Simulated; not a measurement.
# Mn3ZnN, CAM-B3LYP: a self-consistent calculation at fixed positions

Program: an electronic-structure code (development build), plane waves with its own PAW datasets. The cell matches entry 1009051 of the Crystallography Open Database, at 0.992 times its volume per atom.

## Input

Lengths are in Å, energies in eV and positions fractional. Keys for the starting density, mixing and convergence are left out.

```yaml
crystal:
  lattice:
    - [3.891239, 0.0, 0.0]
    - [0.0, 3.891239, 0.0]
    - [0.0, 0.0, 3.891239]
  atoms:
    - { symbol: Mn, position: [0.0, 0.5, 0.5], spin: 4.5 }
    - { symbol: Mn, position: [0.5, 0.0, 0.5], spin: 4.5 }
    - { symbol: Mn, position: [0.5, 0.5, 0.0], spin: 4.5 }
    - { symbol: Zn, position: [0.0, 0.0, 0.0], spin: 0.0 }
    - { symbol: "N", position: [0.5, 0.5, 0.5], spin: 0.0 }
kpoints:
  mp_grid: { grid: [5, 5, 5], shift: [0, 0, 0] }
magnetization:
  spin_polarized: true
scf:
  occupations: { method: fermi_dirac }
hamiltonian:
  pseudopotentials: { kind: paw }
  xc: cam_b3lyp
basis:
  ecutwfc: 420
```

## Result

- Free energy: -15430.5813 eV per cell, -3086.1163 eV per atom (its zero depends on the PAW datasets)
- Energy extrapolated to zero smearing: -15430.5763 eV per cell
- Valence electrons: 62
- k-points at the start of the run: 10
- Spin: collinear
- Total spin moment of the cell: about 10.6 μB

Electrons near each atom are the smooth valence density's integral over a sphere (radii in Å: Mn 1.40, Zn 1.40, N 1.02). The spheres may overlap, only waves up to 11 Å⁻¹ are summed, and the values aren't ionic charges. The spin moments are the program's own, from other spheres that don't overlap.

| Atom | Electrons | Spin moment, μB |
|---|---|---|
| Mn 1 | 14.89 | 3.23 |
| Mn 2 | 14.89 | 3.23 |
| Mn 3 | 14.89 | 3.23 |
| Zn 4 | 11.56 | -0.25 |
| N 5 | 5.30 | -0.05 |

Long-wave Fourier components of the smooth valence density, as its integral over the cell times exp(-iG·r), in electrons:

| h k l | d, Å | Re | Im |
|---|---|---|---|
| 0 0 1 | 3.891 | -6.22 | 0.00 |
| 0 1 0 | 3.891 | -6.22 | 0.00 |
| 1 0 0 | 3.891 | -6.22 | 0.00 |
| 0 1 1 | 2.752 | 1.39 | 0.00 |
| 0 1 -1 | 2.752 | 1.39 | 0.00 |
| 1 0 1 | 2.752 | 1.39 | 0.00 |
| 1 0 -1 | 2.752 | 1.39 | 0.00 |
| 1 1 0 | 2.752 | 1.39 | 0.00 |
| 1 -1 0 | 2.752 | 1.39 | 0.00 |
| 1 1 1 | 2.247 | 29.6 | 0.00 |
| 1 1 -1 | 2.247 | 29.6 | 0.00 |
| 1 -1 1 | 2.247 | 29.6 | 0.00 |
| 1 -1 -1 | 2.247 | 29.6 | 0.00 |
| 0 0 2 | 1.946 | 30.2 | 0.00 |

This state isn't known to be the ground state.
